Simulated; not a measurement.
# Cd4P6Br2, LDA: a self-consistent calculation at fixed positions

Program: an electronic-structure code (development build), plane waves with its own PAW datasets. The cell is strained, with displaced atoms. It was generated, and needn't be a real material.

## Input

Lengths are in Å, energies in eV and positions fractional. Keys for the starting density, mixing and convergence are left out.

```yaml
crystal:
  lattice:
    - [3.976123, 4.482135, -0.012751]
    - [4.021579, -4.522534, 0.016949]
    - [1.330022, 0.017486, -7.331609]
  atoms:
    - { symbol: Cd, position: [0.160465, 0.852484, 0.003966] }
    - { symbol: Cd, position: [0.852463, 0.147105, 0.493054] }
    - { symbol: Cd, position: [0.664086, 0.345592, 0.916547] }
    - { symbol: Cd, position: [0.358184, 0.655229, 0.412427] }
    - { symbol: P, position: [0.165565, 0.08488, 0.702903] }
    - { symbol: P, position: [0.082071, 0.174914, 0.169388] }
    - { symbol: P, position: [0.028051, 0.45785, 0.005701] }
    - { symbol: P, position: [0.465906, 0.028688, 0.489005] }
    - { symbol: P, position: [0.431772, 0.328959, 0.202076] }
    - { symbol: P, position: [0.329078, 0.422915, 0.701995] }
    - { symbol: Br, position: [0.626652, 0.858329, 0.94748] }
    - { symbol: Br, position: [0.887946, 0.634719, 0.421188] }
kpoints:
  mp_grid: { grid: [3, 3, 3], shift: [0.0, 0.5, 0.5] }
magnetization:
  spin_polarized: false
scf:
  occupations: { method: methfessel_paxton, width: 0.0427 }
  lower_state_search: "off"
hamiltonian:
  pseudopotentials: { kind: paw }
  xc: lda
total_charge: 2
basis:
  ecutwfc: 420
```

## Result

- Free energy: -42231.3788 eV per cell, -3519.2816 eV per atom (its zero depends on the PAW datasets)
- Energy extrapolated to zero smearing: -42231.3786 eV per cell
- Valence electrons: 122
- k-points at the start of the run: 14
- Spin: not polarised

Electrons near each atom are the smooth valence density's integral over a sphere (radii in Å: Cd 1.40, P 1.39, Br 1.40). The spheres may overlap, only waves up to 11 Å⁻¹ are summed, and the values aren't ionic charges.

| Atom | Electrons |
|---|---|
| Cd 1 | 18.81 |
| Cd 2 | 18.76 |
| Cd 3 | 18.79 |
| Cd 4 | 18.79 |
| P 5 | 4.53 |
| P 6 | 4.73 |
| P 7 | 4.64 |
| P 8 | 4.42 |
| P 9 | 4.33 |
| P 10 | 4.35 |
| Br 11 | 5.93 |
| Br 12 | 5.93 |

Long-wave Fourier components of the smooth valence density, as its integral over the cell times exp(-iG·r), in electrons:

| h k l | d, Å | Re | Im |
|---|---|---|---|
| 0 0 1 | 7.332 | 1.47 | -2.69 |
| 0 1 0 | 5.958 | 1.08 | -3.40 |
| 1 0 0 | 5.893 | 0.19 | -3.20 |
| 0 1 1 | 4.951 | 11.7 | 3.83 |
| 1 0 1 | 4.937 | -10.0 | -4.76 |
| 1 -1 0 | 4.502 | -16.8 | 1.41 |
| 0 1 -1 | 4.354 | -12.2 | -0.17 |
| 1 0 -1 | 4.313 | 11.1 | -1.14 |
| 1 1 0 | 3.935 | 48.3 | -3.61 |
| 1 -1 1 | 3.848 | 9.28 | -43.9 |
| 1 -1 -1 | 3.825 | -13.3 | -44.3 |
| 1 1 1 | 3.757 | 0.21 | -3.07 |
| 0 0 2 | 3.666 | 47.2 | 26.6 |
| 1 0 2 | 3.325 | -0.40 | -7.35 |

This state isn't known to be the ground state.
